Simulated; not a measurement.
# Te2Li2Be2, PBE: a self-consistent calculation at fixed positions

Program: an electronic-structure code (development build), plane waves with its own PAW datasets. The cell is a known structure type with other elements put in, at an estimated volume. It was generated, and needn't be a real material.

## Input

Lengths are in Å, energies in eV and positions fractional. Keys for the starting density, mixing and convergence are left out.

```yaml
crystal:
  lattice:
    - [4.145634, 0.0, 0.0]
    - [0.0, 4.145634, 0.0]
    - [0.0, 0.0, 6.876953]
  atoms:
    - { symbol: Te, position: [0.0, 0.5, 0.7783] }
    - { symbol: Te, position: [0.5, 0.0, 0.2217] }
    - { symbol: Li, position: [0.0, 0.5, 0.353] }
    - { symbol: Li, position: [0.5, 0.0, 0.647] }
    - { symbol: Be, position: [0.0, 0.0, 0.0] }
    - { symbol: Be, position: [0.5, 0.5, 0.0] }
kpoints:
  mp_grid: { grid: [4, 4, 3], shift: [0.5, 0.5, 0.0] }
magnetization:
  spin_polarized: false
scf:
  occupations: { method: fermi_dirac }
  lower_state_search: "off"
hamiltonian:
  pseudopotentials: { kind: paw }
  xc: pbe
basis:
  ecutwfc: 420
```

## Result

- Free energy: -14554.6218 eV per cell, -2425.7703 eV per atom (its zero depends on the PAW datasets)
- Energy extrapolated to zero smearing: -14554.5574 eV per cell
- Valence electrons: 42
- k-points at the start of the run: 6
- Spin: not polarised

Electrons near each atom are the smooth valence density's integral over a sphere (radii in Å: Te 1.40, Li 1.40, Be 1.31). The spheres may overlap, only waves up to 11 Å⁻¹ are summed, and the values aren't ionic charges.

| Atom | Electrons |
|---|---|
| Te 1 | 14.18 |
| Te 2 | 14.18 |
| Li 3 | 2.50 |
| Li 4 | 2.50 |
| Be 5 | 1.67 |
| Be 6 | 1.67 |

Long-wave Fourier components of the smooth valence density, as its integral over the cell times exp(-iG·r), in electrons:

| h k l | d, Å | Re | Im |
|---|---|---|---|
| 0 0 1 | 6.877 | 5.00 | 0.00 |
| 0 1 1 | 3.550 | 0.00 | -17.9 |
| 0 1 -1 | 3.550 | 0.00 | 17.9 |
| 1 0 1 | 3.550 | 0.00 | 17.9 |
| 1 0 -1 | 3.550 | 0.00 | -17.9 |
| 0 0 2 | 3.438 | -19.2 | 0.00 |
| 1 1 0 | 2.931 | -21.0 | 0.00 |
| 1 -1 0 | 2.931 | -21.0 | 0.00 |
| 1 1 1 | 2.697 | -0.30 | 0.00 |
| 1 1 -1 | 2.697 | -0.30 | 0.00 |
| 1 -1 1 | 2.697 | -0.30 | 0.00 |
| 1 -1 -1 | 2.697 | -0.30 | 0.00 |
| 0 1 2 | 2.647 | 0.00 | -9.01 |
| 0 1 -2 | 2.647 | 0.00 | 9.01 |

This state isn't known to be the ground state.
